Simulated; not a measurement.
# P2Sb2Se2, r2SCAN: a self-consistent calculation at fixed positions

Program: an electronic-structure code (development build), plane waves with its own PAW datasets. The cell is a known structure type with other elements put in, at an estimated volume. It was generated, and needn't be a real material.

## Input

Lengths are in Å, energies in eV and positions fractional. Keys for the starting density, mixing and convergence are left out.

```yaml
crystal:
  lattice:
    - [5.225726, 0.0, 0.0]
    - [0.0, 6.27559, 0.0]
    - [0.0, 0.0, 3.869161]
  atoms:
    - { symbol: P, position: [0.2806, 0.0, 0.0] }
    - { symbol: P, position: [0.7194, 0.5, 0.5] }
    - { symbol: Sb, position: [0.0412, 0.374, 0.0] }
    - { symbol: Sb, position: [0.9588, 0.874, 0.5] }
    - { symbol: Se, position: [0.454, 0.6337, 0.0] }
    - { symbol: Se, position: [0.546, 0.1337, 0.5] }
kpoints:
  mp_grid: { grid: [4, 3, 5], shift: [0.0, 0.0, 0.0] }
magnetization:
  spin_polarized: false
scf:
  occupations: { method: tetrahedron }
  lower_state_search: "off"
hamiltonian:
  pseudopotentials: { kind: paw }
  xc: r2scan
total_charge: -1
basis:
  ecutwfc: 500
```

## Result

- Free energy: -25458.7188 eV per cell, -4243.1198 eV per atom (its zero depends on the PAW datasets)
- Valence electrons: 73
- k-points at the start of the run: 18
- Spin: not polarised

Electrons near each atom are the smooth valence density's integral over a sphere (radii in Å: P 1.39, Sb 1.40, Se 1.40). The spheres may overlap, only waves up to 11 Å⁻¹ are summed, and the values aren't ionic charges.

| Atom | Electrons |
|---|---|
| P 1 | 4.68 |
| P 2 | 4.68 |
| Sb 3 | 13.23 |
| Sb 4 | 13.23 |
| Se 5 | 15.24 |
| Se 6 | 15.24 |

Long-wave Fourier components of the smooth valence density, as its integral over the cell times exp(-iG·r), in electrons:

| h k l | d, Å | Re | Im |
|---|---|---|---|
| 1 0 0 | 5.226 | -4.19 | 0.00 |
| 1 1 0 | 4.016 | 1.42 | 3.20 |
| 1 -1 0 | 4.016 | -1.42 | 3.20 |
| 0 1 1 | 3.293 | -24.5 | 3.57 |
| 0 1 -1 | 3.293 | -24.5 | 3.57 |
| 0 2 0 | 3.138 | 1.17 | -3.89 |
| 1 0 1 | 3.110 | 0.00 | -14.7 |
| 1 0 -1 | 3.110 | 0.00 | -14.7 |
| 1 1 1 | 2.786 | 1.46 | -26.2 |
| 1 1 -1 | 2.786 | 1.46 | -26.2 |
| 1 -1 1 | 2.786 | 1.46 | 26.2 |
| 1 -1 -1 | 2.786 | 1.46 | 26.2 |
| 1 2 0 | 2.690 | 1.47 | 34.9 |
| 1 -2 0 | 2.690 | 1.47 | -34.9 |

This state isn't known to be the ground state.
